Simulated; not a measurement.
# Pt4B2Ca4, a composed functional: a self-consistent calculation at fixed positions

Program: an electronic-structure code (development build), plane waves with its own PAW datasets. The cell is a known structure type with other elements put in, at an estimated volume. It was generated, and needn't be a real material.

## Input

Lengths are in Å, energies in eV and positions fractional. Keys for the starting density, mixing and convergence are left out.

```yaml
crystal:
  lattice:
    - [4.685256, 2.744675, 0.0]
    - [4.685256, -2.744675, 0.0]
    - [1.617992, 0.0, -7.528021]
  atoms:
    - { symbol: Pt, position: [0.25906, 0.99462, 0.9992] }
    - { symbol: Pt, position: [0.00538, 0.74094, 0.5008] }
    - { symbol: Pt, position: [0.74094, 0.00538, 0.0008] }
    - { symbol: Pt, position: [0.99462, 0.25906, 0.4992] }
    - { symbol: B, position: [0.1215, 0.8785, 0.75] }
    - { symbol: B, position: [0.8785, 0.1215, 0.25] }
    - { symbol: Ca, position: [0.4777, 0.2181, 0.6537] }
    - { symbol: Ca, position: [0.7819, 0.5223, 0.8463] }
    - { symbol: Ca, position: [0.5223, 0.7819, 0.3463] }
    - { symbol: Ca, position: [0.2181, 0.4777, 0.1537] }
kpoints:
  mp_grid: { grid: [4, 4, 3], shift: [0.5, 0.5, 0.0] }
magnetization:
  spin_polarized: false
scf:
  occupations: { method: cold, width: 0.0345 }
  lower_state_search: "off"
hamiltonian:
  pseudopotentials: { kind: paw }
  xc: { exchange: r2scan, correlation: pbe }
basis:
  ecutwfc: 500
```

## Result

- Free energy: -57744.5824 eV per cell, -5774.4582 eV per atom (its zero depends on the PAW datasets)
- Energy extrapolated to zero smearing: -57744.5825 eV per cell
- Valence electrons: 118
- k-points at the start of the run: 16
- Spin: not polarised

Electrons near each atom are the smooth valence density's integral over a sphere (radii in Å: Pt 1.40, B 1.15, Ca 1.40). The spheres may overlap, only waves up to 11 Å⁻¹ are summed, and the values aren't ionic charges.

| Atom | Electrons |
|---|---|
| Pt 1 | 17.09 |
| Pt 2 | 17.09 |
| Pt 3 | 17.09 |
| Pt 4 | 17.09 |
| B 5 | 2.34 |
| B 6 | 2.34 |
| Ca 7 | 8.52 |
| Ca 8 | 8.52 |
| Ca 9 | 8.52 |
| Ca 10 | 8.52 |

Long-wave Fourier components of the smooth valence density, as its integral over the cell times exp(-iG·r), in electrons:

| h k l | d, Å | Re | Im |
|---|---|---|---|
| 0 1 0 | 4.709 | 18.8 | 0.00 |
| 1 0 0 | 4.709 | 18.8 | 0.00 |
| 1 1 0 | 4.581 | -7.12 | 0.00 |
| 0 1 1 | 4.201 | 26.6 | 0.00 |
| 1 0 1 | 4.201 | -26.6 | 0.00 |
| 0 1 -1 | 3.811 | 12.3 | 0.00 |
| 1 0 -1 | 3.811 | -12.3 | 0.00 |
| 0 0 2 | 3.764 | 38.9 | 0.00 |
| 1 1 2 | 3.264 | 20.3 | 0.00 |
| 1 0 2 | 3.108 | 10.4 | 0.00 |
| 0 1 2 | 3.108 | 10.4 | 0.00 |
| 1 0 -2 | 2.796 | 31.3 | 0.00 |
| 0 1 -2 | 2.796 | 31.3 | 0.00 |
| 1 -1 0 | 2.745 | -5.00 | 0.00 |

This state isn't known to be the ground state.
